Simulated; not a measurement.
# Rh4Ge4, a composed functional: a self-consistent calculation at fixed positions

Program: an electronic-structure code (development build), plane waves with its own PAW datasets. The cell is strained, with displaced atoms. It was generated, and needn't be a real material.

## Input

Lengths are in Å, energies in eV and positions fractional. Keys for the starting density, mixing and convergence are left out.

```yaml
crystal:
  lattice:
    - [6.537224, 0.003803, 0.099544]
    - [0.003346, 5.623021, -0.168489]
    - [0.049926, -0.096068, 3.440082]
  atoms:
    - { symbol: Rh, position: [0.211435, 0.012217, 0.259149] }
    - { symbol: Rh, position: [0.800962, 0.989774, 0.759399] }
    - { symbol: Rh, position: [0.704852, 0.493324, 0.735601] }
    - { symbol: Rh, position: [0.305488, 0.505365, 0.246581] }
    - { symbol: Ge, position: [0.565725, 0.184379, 0.256268] }
    - { symbol: Ge, position: [0.437546, 0.804116, 0.747341] }
    - { symbol: Ge, position: [0.06925, 0.311423, 0.757362] }
    - { symbol: Ge, position: [0.934149, 0.696203, 0.257369] }
kpoints:
  mp_grid: { grid: [3, 3, 5], shift: [0.0, 0.0, 0.0] }
magnetization:
  spin_polarized: false
scf:
  occupations: { method: fermi_dirac }
  lower_state_search: "off"
hamiltonian:
  pseudopotentials: { kind: paw }
  xc: { exchange: { rpbe: 0.63, rpw86: 0.37 }, correlation: lyp }
basis:
  ecutwfc: 420
```

## Result

- Free energy: -42927.5305 eV per cell, -5365.9413 eV per atom (its zero depends on the PAW datasets)
- Energy extrapolated to zero smearing: -42927.4697 eV per cell
- Valence electrons: 124
- k-points at the start of the run: 23
- Spin: not polarised

Electrons near each atom are the smooth valence density's integral over a sphere (radii in Å: Rh 1.40, Ge 1.40). The spheres may overlap, only waves up to 11 Å⁻¹ are summed, and the values aren't ionic charges.

| Atom | Electrons |
|---|---|
| Rh 1 | 16.52 |
| Rh 2 | 16.52 |
| Rh 3 | 16.47 |
| Rh 4 | 16.48 |
| Ge 5 | 13.21 |
| Ge 6 | 13.21 |
| Ge 7 | 13.16 |
| Ge 8 | 13.18 |

Long-wave Fourier components of the smooth valence density, as its integral over the cell times exp(-iG·r), in electrons:

| h k l | d, Å | Re | Im |
|---|---|---|---|
| 1 0 0 | 6.535 | -1.25 | -0.03 |
| 0 1 0 | 5.616 | 0.27 | 0.23 |
| 1 1 0 | 4.264 | -0.60 | 0.05 |
| 1 -1 0 | 4.254 | 2.05 | 0.19 |
| 0 0 1 | 3.434 | -1.40 | -0.04 |
| 2 0 0 | 3.268 | -10.5 | 2.16 |
| 1 0 1 | 3.078 | -25.3 | 0.93 |
| 0 1 -1 | 3.009 | 1.17 | 0.52 |
| 1 0 -1 | 3.004 | 26.2 | -1.73 |
| 0 1 1 | 2.857 | -0.07 | -1.48 |
| 2 1 0 | 2.827 | -27.1 | 1.21 |
| 2 -1 0 | 2.821 | 26.3 | -0.94 |
| 0 2 0 | 2.808 | 12.8 | -0.41 |
| 1 -1 1 | 2.759 | -30.7 | 3.43 |

This state isn't known to be the ground state.
